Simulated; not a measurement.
# W3, PBE: a self-consistent calculation at fixed positions

Program: an electronic-structure code (development build), plane waves with its own PAW datasets. The cell is a known structure type with other elements put in, then strained and with its atoms displaced. It was generated, and needn't be a real material.

## Input

Lengths are in Å, energies in eV and positions fractional. Keys for the starting density, mixing and convergence are left out.

```yaml
crystal:
  lattice:
    - [-0.007515, 3.342165, -0.003395]
    - [3.219785, -0.007515, -0.033191]
    - [1.647083, 1.671514, -4.145694]
  atoms:
    - { symbol: W, position: [0.354869, 0.324477, 0.334601] }
    - { symbol: W, position: [0.675697, 0.655149, 0.671447] }
    - { symbol: W, position: [0.98469, 0.979527, 0.00642] }
kpoints:
  mp_grid: { grid: [6, 6, 4], shift: [0.0, 0.0, 0.5] }
magnetization:
  spin_polarized: false
scf:
  occupations: { method: gaussian, width: 0.0636 }
  lower_state_search: "off"
hamiltonian:
  pseudopotentials: { kind: paw }
  xc: pbe
basis:
  ecutwfc: 420
```

## Result

- Free energy: -31152.9861 eV per cell, -10384.3287 eV per atom (its zero depends on the PAW datasets)
- Energy extrapolated to zero smearing: -31152.9834 eV per cell
- Valence electrons: 42
- k-points at the start of the run: 72
- Spin: not polarised

Electrons near each atom are the smooth valence density's integral over a sphere (radii in Å: W 1.40). The spheres may overlap, only waves up to 11 Å⁻¹ are summed, and the values aren't ionic charges.

| Atom | Electrons |
|---|---|
| W 1 | 12.96 |
| W 2 | 12.93 |
| W 3 | 12.96 |

Long-wave Fourier components of the smooth valence density, as its integral over the cell times exp(-iG·r), in electrons:

| h k l | d, Å | Re | Im |
|---|---|---|---|
| 0 0 1 | 4.127 | 0.18 | -0.21 |
| 1 0 1 | 3.100 | 0.42 | 1.29 |
| 1 0 0 | 3.095 | -0.52 | 1.54 |
| 0 1 1 | 3.020 | -0.06 | 0.33 |
| 0 1 0 | 2.979 | -0.15 | 0.47 |
| 1 -1 0 | 2.324 | 15.3 | -1.81 |
| 1 1 1 | 2.313 | 15.2 | 0.42 |
| 1 0 2 | 2.126 | 13.0 | -1.10 |
| 1 0 -1 | 2.122 | 12.9 | -0.08 |
| 0 1 2 | 2.113 | 12.9 | 0.43 |
| 0 1 -1 | 2.071 | 12.3 | 1.38 |
| 0 0 2 | 2.063 | -0.17 | -0.17 |
| 1 -1 -1 | 2.036 | 0.34 | 0.56 |
| 1 1 2 | 2.032 | -0.21 | 0.86 |

This state isn't known to be the ground state.
